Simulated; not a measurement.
# Au8In4Rb2, PBE: a self-consistent calculation at fixed positions

Program: an electronic-structure code (development build), plane waves with its own PAW datasets. The cell matches entry 4110909 of the Crystallography Open Database, at 1.001 times its volume per atom.

## Input

Lengths are in Å, energies in eV and positions fractional. Keys for the starting density, mixing and convergence are left out.

```yaml
crystal:
  lattice:
    - [-4.418735, 4.418735, 4.138004]
    - [4.418735, -4.418735, 4.138004]
    - [4.418735, 4.418735, -4.138004]
  atoms:
    - { symbol: Au, position: [0.98644, 0.48644, 0.80394] }
    - { symbol: Au, position: [0.48644, 0.6825, 0.5] }
    - { symbol: Au, position: [0.6825, 0.1825, 0.19606] }
    - { symbol: Au, position: [0.1825, 0.98644, 0.5] }
    - { symbol: Au, position: [0.51356, 0.3175, 0.5] }
    - { symbol: Au, position: [0.01356, 0.51356, 0.19606] }
    - { symbol: Au, position: [0.8175, 0.01356, 0.5] }
    - { symbol: Au, position: [0.3175, 0.8175, 0.80394] }
    - { symbol: In, position: [0.641, 0.141, 0.782] }
    - { symbol: In, position: [0.141, 0.359, 0.5] }
    - { symbol: In, position: [0.359, 0.859, 0.218] }
    - { symbol: In, position: [0.859, 0.641, 0.5] }
    - { symbol: Rb, position: [0.25, 0.25, 0.0] }
    - { symbol: Rb, position: [0.75, 0.75, 0.0] }
kpoints:
  mp_grid: { grid: [3, 3, 3], shift: [0.0, 0.0, 0.0] }
magnetization:
  spin_polarized: false
scf:
  occupations: { method: fermi_dirac }
  lower_state_search: "off"
hamiltonian:
  pseudopotentials: { kind: paw }
  xc: pbe
basis:
  ecutwfc: 420
```

## Result

- Free energy: -134124.2984 eV per cell, -9580.3070 eV per atom (its zero depends on the PAW datasets)
- Energy extrapolated to zero smearing: -134124.2256 eV per cell
- Valence electrons: 222
- k-points at the start of the run: 6
- Spin: not polarised

Electrons near each atom are the smooth valence density's integral over a sphere (radii in Å: Au 1.40, In 1.40, Rb 1.40). The spheres may overlap, only waves up to 11 Å⁻¹ are summed, and the values aren't ionic charges.

| Atom | Electrons |
|---|---|
| Au 1 | 17.88 |
| Au 2 | 17.88 |
| Au 3 | 17.88 |
| Au 4 | 17.88 |
| Au 5 | 17.88 |
| Au 6 | 17.88 |
| Au 7 | 17.88 |
| Au 8 | 17.88 |
| In 9 | 11.50 |
| In 10 | 11.50 |
| In 11 | 11.50 |
| In 12 | 11.50 |
| Rb 13 | 7.50 |
| Rb 14 | 7.50 |

Long-wave Fourier components of the smooth valence density, as its integral over the cell times exp(-iG·r), in electrons:

| h k l | d, Å | Re | Im |
|---|---|---|---|
| 0 0 1 | 6.249 | -48.6 | 0.00 |
| 1 -1 0 | 6.249 | -48.6 | 0.00 |
| 1 -1 1 | 4.419 | -36.0 | 0.00 |
| 1 -1 -1 | 4.419 | -36.0 | 0.00 |
| 1 1 -1 | 4.138 | -30.8 | 0.00 |
| 0 1 1 | 3.566 | -15.5 | 0.00 |
| 0 1 -2 | 3.566 | 15.5 | 0.00 |
| 1 0 1 | 3.566 | 15.5 | 0.00 |
| 1 0 -2 | 3.566 | -15.5 | 0.00 |
| 1 -2 0 | 3.566 | 15.5 | 0.00 |
| 1 -2 1 | 3.566 | -15.5 | 0.00 |
| 2 -1 0 | 3.566 | -15.5 | 0.00 |
| 2 -1 -1 | 3.566 | 15.5 | 0.00 |
| 0 2 -1 | 3.450 | -6.37 | 0.00 |

This state isn't known to be the ground state.
